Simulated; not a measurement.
# HgSnCu2Se4, PBE: a self-consistent calculation at fixed positions

Program: an electronic-structure code (development build), plane waves with its own PAW datasets. The cell is a known structure type with other elements put in, then strained and with its atoms displaced. It was generated, and needn't be a real material.

## Input

Lengths are in Å, energies in eV and positions fractional. Keys for the starting density, mixing and convergence are left out.

```yaml
crystal:
  lattice:
    - [0.052319, 5.791602, 0.112003]
    - [5.777487, 0.052319, 0.049038]
    - [2.867182, 2.812964, -5.558782]
  atoms:
    - { symbol: Hg, position: [0.001443, 0.013187, 0.988495] }
    - { symbol: Sn, position: [0.510747, 0.499783, 0.986554] }
    - { symbol: Cu, position: [0.251968, 0.763002, 0.495951] }
    - { symbol: Cu, position: [0.740496, 0.209492, 0.486158] }
    - { symbol: Se, position: [0.625455, 0.643614, 0.25714] }
    - { symbol: Se, position: [0.416194, 0.863816, 0.739799] }
    - { symbol: Se, position: [0.120573, 0.136114, 0.260467] }
    - { symbol: Se, position: [0.867693, 0.406762, 0.72002] }
kpoints:
  mp_grid: { grid: [4, 4, 3], shift: [0.0, 0.5, 0.5] }
magnetization:
  spin_polarized: false
scf:
  occupations: { method: fermi_dirac }
  lower_state_search: "off"
hamiltonian:
  pseudopotentials: { kind: paw }
  xc: pbe
basis:
  ecutwfc: 420
```

## Result

- Free energy: -54965.1981 eV per cell, -6870.6498 eV per atom (its zero depends on the PAW datasets)
- Energy extrapolated to zero smearing: -54965.1944 eV per cell
- Valence electrons: 136
- k-points at the start of the run: 24
- Spin: not polarised

Electrons near each atom are the smooth valence density's integral over a sphere (radii in Å: Hg 1.40, Sn 1.40, Cu 1.40, Se 1.40). The spheres may overlap, only waves up to 11 Å⁻¹ are summed, and the values aren't ionic charges.

| Atom | Electrons |
|---|---|
| Hg 1 | 18.68 |
| Sn 2 | 12.53 |
| Cu 3 | 18.53 |
| Cu 4 | 18.65 |
| Se 5 | 15.11 |
| Se 6 | 15.33 |
| Se 7 | 15.18 |
| Se 8 | 15.20 |

Long-wave Fourier components of the smooth valence density, as its integral over the cell times exp(-iG·r), in electrons:

| h k l | d, Å | Re | Im |
|---|---|---|---|
| 0 0 1 | 5.636 | -11.2 | 0.02 |
| 1 0 0 | 5.231 | 2.02 | 4.17 |
| 0 1 0 | 5.175 | 9.28 | 2.34 |
| 0 1 1 | 5.106 | -2.20 | -3.88 |
| 1 0 1 | 5.070 | 3.83 | -3.26 |
| 1 1 1 | 4.125 | -5.89 | -3.05 |
| 1 -1 0 | 4.053 | -6.23 | 6.17 |
| 1 1 0 | 3.392 | 46.5 | -45.0 |
| 1 -1 -1 | 3.315 | 52.0 | 40.2 |
| 1 1 2 | 3.268 | 52.9 | 53.2 |
| 1 -1 1 | 3.267 | 54.8 | -42.5 |
| 1 0 -1 | 3.208 | 6.20 | 1.69 |
| 0 1 -1 | 3.173 | 3.53 | 1.58 |
| 0 1 2 | 3.126 | 11.5 | 0.54 |

This state isn't known to be the ground state.
